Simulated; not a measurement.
# C2Au4, a composed functional: a self-consistent calculation at fixed positions

Program: an electronic-structure code (development build), plane waves with its own PAW datasets. The cell is a known structure type with other elements put in, at an estimated volume. It was generated, and needn't be a real material.

## Input

Lengths are in Å, energies in eV and positions fractional. Keys for the starting density, mixing and convergence are left out.

```yaml
crystal:
  lattice:
    - [0.0, 3.611527, 3.611527]
    - [3.611527, 0.0, 3.611527]
    - [3.611527, 3.611527, 0.0]
  atoms:
    - { symbol: C, position: [0.0, 0.0, 0.0] }
    - { symbol: C, position: [0.25, 0.25, 0.25] }
    - { symbol: Au, position: [0.625, 0.625, 0.625] }
    - { symbol: Au, position: [0.125, 0.625, 0.625] }
    - { symbol: Au, position: [0.625, 0.625, 0.125] }
    - { symbol: Au, position: [0.625, 0.125, 0.625] }
kpoints:
  mp_grid: { grid: [4, 4, 4], shift: [0.0, 0.0, 0.0] }
magnetization:
  spin_polarized: false
scf:
  occupations: { method: fermi_dirac }
  lower_state_search: "off"
hamiltonian:
  pseudopotentials: { kind: paw }
  xc: { exchange: r2scan, correlation: pbe }
basis:
  ecutwfc: 500
```

## Result

- Free energy: -53134.9461 eV per cell, -8855.8244 eV per atom (its zero depends on the PAW datasets)
- Energy extrapolated to zero smearing: -53134.8827 eV per cell
- Valence electrons: 84
- k-points at the start of the run: 8
- Spin: not polarised

Electrons near each atom are the smooth valence density's integral over a sphere (radii in Å: C 1.06, Au 1.40). The spheres may overlap, only waves up to 11 Å⁻¹ are summed, and the values aren't ionic charges.

| Atom | Electrons |
|---|---|
| C 1 | 2.94 |
| C 2 | 2.94 |
| Au 3 | 18.23 |
| Au 4 | 18.23 |
| Au 5 | 18.23 |
| Au 6 | 18.23 |

Long-wave Fourier components of the smooth valence density, as its integral over the cell times exp(-iG·r), in electrons:

| h k l | d, Å | Re | Im |
|---|---|---|---|
| 1 1 1 | 4.170 | -17.7 | -17.7 |
| 0 0 1 | 4.170 | -17.7 | 17.7 |
| 0 1 0 | 4.170 | -17.7 | 17.7 |
| 1 0 0 | 4.170 | -17.7 | 17.7 |
| 1 1 2 | 2.554 | 3.33 | 0.00 |
| 1 2 1 | 2.554 | 3.33 | 0.00 |
| 1 -1 0 | 2.554 | 3.33 | 0.00 |
| 2 1 1 | 2.554 | 3.33 | 0.00 |
| 0 1 -1 | 2.554 | 3.33 | 0.00 |
| 1 0 -1 | 2.554 | 3.33 | 0.00 |
| 1 2 2 | 2.178 | 12.7 | -12.7 |
| 1 -1 1 | 2.178 | 12.7 | -12.7 |
| 1 -1 -1 | 2.178 | 12.7 | 12.7 |
| 2 1 2 | 2.178 | 12.7 | -12.7 |

This state isn't known to be the ground state.
